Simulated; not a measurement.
# In8VLi6, a composed functional +U: a self-consistent calculation at fixed positions

Program: an electronic-structure code (development build), plane waves with its own PAW datasets. The cell is a known structure type with other elements put in, at an estimated volume. It was generated, and needn't be a real material.

## Input

Lengths are in Å, energies in eV and positions fractional. Keys for the starting density, mixing and convergence are left out.

```yaml
crystal:
  lattice:
    - [0.0, 5.047386, 5.047386]
    - [5.047386, 0.0, 5.047386]
    - [5.047386, 5.047386, 0.0]
  atoms:
    - { symbol: In, position: [0.25, 0.25, 0.25] }
    - { symbol: In, position: [0.75, 0.75, 0.75] }
    - { symbol: V, position: [0.0, 0.0, 0.0] }
    - { symbol: Li, position: [0.5, 0.0, 0.0] }
    - { symbol: Li, position: [0.5, 0.0, 0.5] }
    - { symbol: Li, position: [0.0, 0.5, 0.5] }
    - { symbol: Li, position: [0.0, 0.5, 0.0] }
    - { symbol: Li, position: [0.5, 0.5, 0.0] }
    - { symbol: Li, position: [0.0, 0.0, 0.5] }
    - { symbol: In, position: [0.755, 0.245, 0.245] }
    - { symbol: In, position: [0.245, 0.755, 0.245] }
    - { symbol: In, position: [0.245, 0.755, 0.755] }
    - { symbol: In, position: [0.755, 0.245, 0.755] }
    - { symbol: In, position: [0.245, 0.245, 0.755] }
    - { symbol: In, position: [0.755, 0.755, 0.245] }
kpoints:
  mp_grid: { grid: [3, 3, 3], shift: [0.0, 0.0, 0.0] }
magnetization:
  spin_polarized: false
scf:
  occupations: { method: gaussian, width: 0.0154 }
  lower_state_search: "off"
hamiltonian:
  pseudopotentials: { kind: paw }
  xc: { exchange: rpw86, correlation: pbe }
  hubbard:
    projectors: all-electron-ortho-atomic
    sites: [{ species: V, l: d, u_eff: 6.91 }]
basis:
  ecutwfc: 420
```

## Result

- Free energy: -49325.5490 eV per cell, -3288.3699 eV per atom (its zero depends on the PAW datasets)
- Energy extrapolated to zero smearing: -49325.5479 eV per cell
- Valence electrons: 135
- k-points at the start of the run: 4
- Spin: not polarised

Electrons near each atom are the smooth valence density's integral over a sphere (radii in Å: In 1.40, V 1.40, Li 1.40). The spheres may overlap, only waves up to 11 Å⁻¹ are summed, and the values aren't ionic charges.

| Atom | Electrons |
|---|---|
| In 1 | 11.62 |
| In 2 | 11.62 |
| V 3 | 12.61 |
| Li 4 | 3.29 |
| Li 5 | 3.29 |
| Li 6 | 3.29 |
| Li 7 | 3.29 |
| Li 8 | 3.29 |
| Li 9 | 3.29 |
| In 10 | 11.67 |
| In 11 | 11.67 |
| In 12 | 11.67 |
| In 13 | 11.67 |
| In 14 | 11.67 |
| In 15 | 11.67 |

Eigenvalues of the Hubbard occupation matrices (for one spin):

- V 3 3d: 0.11 0.11 0.11 0.84 0.84

Long-wave Fourier components of the smooth valence density, as its integral over the cell times exp(-iG·r), in electrons:

| h k l | d, Å | Re | Im |
|---|---|---|---|
| 0 0 1 | 5.828 | 13.4 | 0.00 |
| 0 1 0 | 5.828 | 13.4 | 0.00 |
| 1 0 0 | 5.828 | 13.4 | 0.00 |
| 1 1 1 | 5.828 | 13.4 | 0.00 |
| 0 1 1 | 5.047 | 6.07 | 0.00 |
| 1 0 1 | 5.047 | 6.07 | 0.00 |
| 1 1 0 | 5.047 | 6.07 | 0.00 |
| 0 1 -1 | 3.569 | 5.29 | 0.00 |
| 1 0 -1 | 3.569 | 5.29 | 0.00 |
| 1 1 2 | 3.569 | 5.29 | 0.00 |
| 1 2 1 | 3.569 | 5.29 | 0.00 |
| 1 -1 0 | 3.569 | 5.29 | 0.00 |
| 2 1 1 | 3.569 | 5.29 | 0.00 |
| 0 1 2 | 3.044 | 7.99 | 0.00 |

This state isn't known to be the ground state.
